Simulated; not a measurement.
# Gd4Rb2Cu2Se8, r2SCAN: a self-consistent calculation at fixed positions

Program: an electronic-structure code (development build), plane waves with its own PAW datasets. The cell is a known structure type with other elements put in, at an estimated volume. It was generated, and needn't be a real material.

## Input

Lengths are in Å, energies in eV and positions fractional. Keys for the starting density, mixing and convergence are left out.

```yaml
crystal:
  lattice:
    - [4.122165, 0.0, 0.0]
    - [2.061083, -7.058809, 0.0]
    - [0.0, 0.0, -14.225847]
  atoms:
    - { symbol: Gd, position: [0.36584, 0.26832, 0.93801] }
    - { symbol: Gd, position: [0.63416, 0.73168, 0.43801] }
    - { symbol: Gd, position: [0.63416, 0.73168, 0.06199] }
    - { symbol: Gd, position: [0.36584, 0.26832, 0.56199] }
    - { symbol: Rb, position: [0.10763, 0.78474, 0.75] }
    - { symbol: Rb, position: [0.89237, 0.21526, 0.25] }
    - { symbol: Cu, position: [0.83481, 0.33038, 0.75] }
    - { symbol: Cu, position: [0.16519, 0.66962, 0.25] }
    - { symbol: Se, position: [0.42618, 0.14764, 0.75] }
    - { symbol: Se, position: [0.57382, 0.85236, 0.25] }
    - { symbol: Se, position: [0.26137, 0.47726, 0.39046] }
    - { symbol: Se, position: [0.73863, 0.52274, 0.89046] }
    - { symbol: Se, position: [0.73863, 0.52274, 0.60954] }
    - { symbol: Se, position: [0.26137, 0.47726, 0.10954] }
    - { symbol: Se, position: [0.0, 0.0, 0.0] }
    - { symbol: Se, position: [0.0, 0.0, 0.5] }
kpoints:
  mp_grid: { grid: [5, 3, 2], shift: [0.5, 0.0, 0.5] }
magnetization:
  spin_polarized: false
scf:
  occupations: { method: fermi_dirac }
  lower_state_search: standard
hamiltonian:
  pseudopotentials: { kind: paw }
  xc: r2scan
basis:
  ecutwfc: 500
```

## Result

- Free energy: -101022.9182 eV per cell, -6313.9324 eV per atom (its zero depends on the PAW datasets)
- Energy extrapolated to zero smearing: -101022.5946 eV per cell
- Valence electrons: 256
- k-points at the start of the run: 8
- Spin: not polarised

Electrons near each atom are the smooth valence density's integral over a sphere (radii in Å: Gd 1.40, Rb 1.40, Cu 1.40, Se 1.40). The spheres may overlap, only waves up to 11 Å⁻¹ are summed, and the values aren't ionic charges.

| Atom | Electrons |
|---|---|
| Gd 1 | 15.79 |
| Gd 2 | 15.79 |
| Gd 3 | 15.79 |
| Gd 4 | 15.79 |
| Rb 5 | 7.47 |
| Rb 6 | 7.47 |
| Cu 7 | 18.63 |
| Cu 8 | 18.63 |
| Se 9 | 15.23 |
| Se 10 | 15.23 |
| Se 11 | 15.22 |
| Se 12 | 15.22 |
| Se 13 | 15.22 |
| Se 14 | 15.22 |
| Se 15 | 15.13 |
| Se 16 | 15.13 |

Long-wave Fourier components of the smooth valence density, as its integral over the cell times exp(-iG·r), in electrons:

| h k l | d, Å | Re | Im |
|---|---|---|---|
| 0 0 2 | 7.113 | 5.75 | 0.00 |
| 0 1 0 | 7.059 | -32.7 | 0.00 |
| 0 1 1 | 6.323 | 58.1 | 0.00 |
| 0 1 -1 | 6.323 | -58.1 | 0.00 |
| 0 1 2 | 5.010 | 9.52 | 0.00 |
| 0 1 -2 | 5.010 | 9.52 | 0.00 |
| 1 0 0 | 3.957 | -9.58 | 0.00 |
| 1 1 0 | 3.957 | -9.58 | 0.00 |
| 0 1 3 | 3.936 | 2.36 | 0.00 |
| 0 1 -3 | 3.936 | -2.36 | 0.00 |
| 1 0 1 | 3.812 | -27.1 | 0.00 |
| 1 0 -1 | 3.812 | 27.1 | 0.00 |
| 1 1 1 | 3.812 | 27.1 | 0.00 |
| 1 1 -1 | 3.812 | -27.1 | 0.00 |

This state isn't known to be the ground state.
